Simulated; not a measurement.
# Ga2Ni4Hf2, PBE: a self-consistent calculation at fixed positions

Program: an electronic-structure code (development build), plane waves with its own PAW datasets. The cell is disordered. It was generated, and needn't be a real material.

## Input

Lengths are in Å, energies in eV and positions fractional. Keys for the starting density, mixing and convergence are left out.

```yaml
crystal:
  lattice:
    - [4.11525, -0.320435, 0.074339]
    - [0.56044, 5.179385, 0.150841]
    - [0.875432, -0.274533, 5.467369]
  atoms:
    - { symbol: Ga, position: [0.859651, 0.88141, 0.937991] }
    - { symbol: Ga, position: [0.044032, 0.663905, 0.248082] }
    - { symbol: Ni, position: [0.567492, 0.442609, 0.556099] }
    - { symbol: Ni, position: [0.405176, 0.836034, 0.756289] }
    - { symbol: Ni, position: [0.15112, 0.238983, 0.810512] }
    - { symbol: Ni, position: [0.518106, 0.836373, 0.332547] }
    - { symbol: Hf, position: [0.590266, 0.440972, 0.032158] }
    - { symbol: Hf, position: [0.037281, 0.161178, 0.294958] }
kpoints:
  mp_grid: { grid: [5, 4, 4], shift: [0.0, 0.0, 0.5] }
magnetization:
  spin_polarized: false
scf:
  occupations: { method: cold, width: 0.2245 }
  lower_state_search: "off"
hamiltonian:
  pseudopotentials: { kind: paw }
  xc: pbe
basis:
  ecutwfc: 420
```

## Result

- Free energy: -62366.3971 eV per cell, -7795.7996 eV per atom (its zero depends on the PAW datasets)
- Energy extrapolated to zero smearing: -62366.4006 eV per cell
- Valence electrons: 150
- k-points at the start of the run: 40
- Spin: not polarised

Electrons near each atom are the smooth valence density's integral over a sphere (radii in Å: Ga 1.40, Ni 1.38, Hf 1.40). The spheres may overlap, only waves up to 11 Å⁻¹ are summed, and the values aren't ionic charges.

| Atom | Electrons |
|---|---|
| Ga 1 | 12.71 |
| Ga 2 | 12.81 |
| Ni 3 | 17.75 |
| Ni 4 | 17.86 |
| Ni 5 | 17.93 |
| Ni 6 | 18.12 |
| Hf 7 | 24.35 |
| Hf 8 | 24.25 |

Long-wave Fourier components of the smooth valence density, as the integral over the cell of the density times exp(-iG·r), in electrons:

| h k l | d, Å | Re | Im |
|---|---|---|---|
| 0 0 1 | 5.454 | 9.81 | -10.3 |
| 0 1 0 | 5.209 | -3.86 | -3.74 |
| 1 0 0 | 4.060 | -13.6 | -1.55 |
| 0 1 -1 | 3.785 | -6.68 | -1.18 |
| 0 1 1 | 3.750 | -1.63 | -3.48 |
| 1 0 1 | 3.578 | 18.1 | -10.9 |
| 1 1 0 | 3.252 | 16.1 | -37.5 |
| 1 -1 0 | 3.154 | 29.1 | 9.04 |
| 1 0 -1 | 3.009 | -2.87 | 22.6 |
| 1 1 1 | 2.980 | 3.51 | 8.38 |
| 1 -1 1 | 2.920 | 16.2 | -7.16 |
| 0 0 2 | 2.727 | -20.4 | 20.8 |
| 1 1 -1 | 2.638 | 0.03 | 14.4 |
| 0 2 0 | 2.605 | -13.4 | 26.4 |

This state isn't known to be the ground state. Spin polarisation was switched off, and a magnetic state may lie much lower.
